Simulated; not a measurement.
# Bi2Fe2S6, a composed functional: a self-consistent calculation at fixed positions

Program: an electronic-structure code (development build), plane waves with its own PAW datasets. The cell is a known structure type with other elements put in, at an estimated volume. It was generated, and needn't be a real material.

## Input

Lengths are in Å, energies in eV and positions fractional. Keys for the starting density, mixing and convergence are left out.

```yaml
crystal:
  lattice:
    - [6.48230314, 0.0, 0.0]
    - [-3.24115108, 5.61384977, 0.0]
    - [-3.24115108, 1.87128326, 5.3773446]
  atoms:
    - { symbol: Bi, position: [0.0, 0.0, 0.0] }
    - { symbol: Bi, position: [0.5, 0.5, 0.5] }
    - { symbol: Fe, position: [0.22288, 0.77712, 0.66864] }
    - { symbol: Fe, position: [0.72288, 0.27712, 0.16864] }
    - { symbol: S, position: [0.40564, 0.06156, 0.86632] }
    - { symbol: S, position: [0.93844, 0.47776, 0.86632] }
    - { symbol: S, position: [0.52224, 0.59436, 0.86632] }
    - { symbol: S, position: [0.43844, 0.09436, 0.36632] }
    - { symbol: S, position: [0.02224, 0.56156, 0.36632] }
    - { symbol: S, position: [0.90564, 0.97776, 0.36632] }
kpoints:
  mp_grid: { grid: [4, 4, 4], shift: [0.0, 0.0, 0.5] }
magnetization:
  spin_polarized: false
scf:
  occupations: { method: fermi_dirac }
  lower_state_search: "off"
hamiltonian:
  pseudopotentials: { kind: paw }
  xc: { exchange: r2scan, correlation: pbe }
basis:
  ecutwfc: 500
```

## Result

- Free energy: -39226.4919 eV per cell, -3922.6492 eV per atom (its zero depends on the PAW datasets)
- Energy extrapolated to zero smearing: -39226.3521 eV per cell
- Valence electrons: 98
- k-points at the start of the run: 10
- Spin: not polarised

Electrons near each atom are the smooth valence density's integral over a sphere (radii in Å: Bi 1.40, Fe 1.40, S 1.32). The spheres may overlap, only waves up to 11 Å⁻¹ are summed, and the values aren't ionic charges.

| Atom | Electrons |
|---|---|
| Bi 1 | 12.62 |
| Bi 2 | 12.62 |
| Fe 3 | 15.88 |
| Fe 4 | 15.88 |
| S 5 | 5.41 |
| S 6 | 5.41 |
| S 7 | 5.41 |
| S 8 | 5.41 |
| S 9 | 5.41 |
| S 10 | 5.41 |

Long-wave Fourier components of the smooth valence density, as its integral over the cell times exp(-iG·r), in electrons:

| h k l | d, Å | Re | Im |
|---|---|---|---|
| 0 1 1 | 4.608 | -9.16 | -14.5 |
| 1 0 -1 | 4.608 | -9.16 | 14.5 |
| 1 -1 0 | 4.608 | -9.16 | -14.5 |
| 0 1 -1 | 3.275 | 32.2 | -10.8 |
| 1 0 1 | 3.275 | 32.2 | 10.8 |
| 1 -1 -2 | 3.275 | 32.2 | -10.8 |
| 1 -2 -1 | 3.241 | 34.0 | 0.00 |
| 1 1 0 | 3.241 | 34.0 | 0.00 |
| 2 -1 -1 | 3.241 | 34.0 | 0.00 |
| 1 -2 0 | 2.776 | 4.75 | -4.20 |
| 1 1 1 | 2.776 | 4.75 | -4.20 |
| 1 1 -1 | 2.776 | -4.75 | -4.20 |
| 1 -2 -2 | 2.776 | -4.75 | -4.20 |
| 2 -1 0 | 2.776 | -4.75 | 4.20 |

This state isn't known to be the ground state.
